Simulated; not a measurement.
# Er2Ni4, r2SCAN: a self-consistent calculation at fixed positions

Program: an electronic-structure code (development build), plane waves with its own PAW datasets. The cell is a known structure type with other elements put in, at an estimated volume. It was generated, and needn't be a real material.

## Input

Lengths are in Å, energies in eV and positions fractional. Keys for the starting density, mixing and convergence are left out.

```yaml
crystal:
  lattice:
    - [0.0, 3.48127675, 3.48127675]
    - [3.48127675, 0.0, 3.48127675]
    - [3.48127675, 3.48127675, 0.0]
  atoms:
    - { symbol: Er, position: [0.0, 0.0, 0.0] }
    - { symbol: Er, position: [0.25, 0.25, 0.25] }
    - { symbol: Ni, position: [0.625, 0.625, 0.625] }
    - { symbol: Ni, position: [0.125, 0.625, 0.625] }
    - { symbol: Ni, position: [0.625, 0.625, 0.125] }
    - { symbol: Ni, position: [0.625, 0.125, 0.625] }
kpoints:
  mp_grid: { grid: [5, 5, 5], shift: [0.0, 0.0, 0.0] }
magnetization:
  spin_polarized: false
scf:
  occupations: { method: fermi_dirac }
  lower_state_search: standard
hamiltonian:
  pseudopotentials: { kind: paw }
  xc: r2scan
basis:
  ecutwfc: 500
```

## Result

- Free energy: -47576.5527 eV per cell, -7929.4254 eV per atom (its zero depends on the PAW datasets)
- Energy extrapolated to zero smearing: -47576.1443 eV per cell
- Valence electrons: 116
- k-points at the start of the run: 63 (the crystal's symmetry wasn't imposed)
- Spin: not polarised

Electrons near each atom are the smooth valence density's integral over a sphere (radii in Å: Er 1.40, Ni 1.38). The spheres may overlap, only waves up to 11 Å⁻¹ are summed, and the values aren't ionic charges.

| Atom | Electrons |
|---|---|
| Er 1 | 20.13 |
| Er 2 | 20.13 |
| Ni 3 | 18.02 |
| Ni 4 | 18.02 |
| Ni 5 | 18.02 |
| Ni 6 | 18.01 |

Long-wave Fourier components of the smooth valence density, as its integral over the cell times exp(-iG·r), in electrons:

| h k l | d, Å | Re | Im |
|---|---|---|---|
| 0 0 1 | 4.020 | -4.62 | 4.62 |
| 0 1 0 | 4.020 | -4.62 | 4.62 |
| 1 0 0 | 4.020 | -4.62 | 4.62 |
| 1 1 1 | 4.020 | -4.62 | -4.62 |
| 0 1 -1 | 2.462 | 25.0 | 0.00 |
| 1 0 -1 | 2.462 | 25.0 | 0.00 |
| 1 1 2 | 2.462 | 25.0 | 0.00 |
| 1 2 1 | 2.462 | 25.0 | 0.00 |
| 1 -1 0 | 2.462 | 25.0 | 0.00 |
| 2 1 1 | 2.462 | 25.0 | 0.00 |
| 0 1 2 | 2.099 | 26.2 | 26.2 |
| 0 2 1 | 2.099 | 26.2 | 26.2 |
| 1 0 2 | 2.099 | 26.2 | 26.2 |
| 1 1 -1 | 2.099 | 26.2 | -26.2 |

This state isn't known to be the ground state.
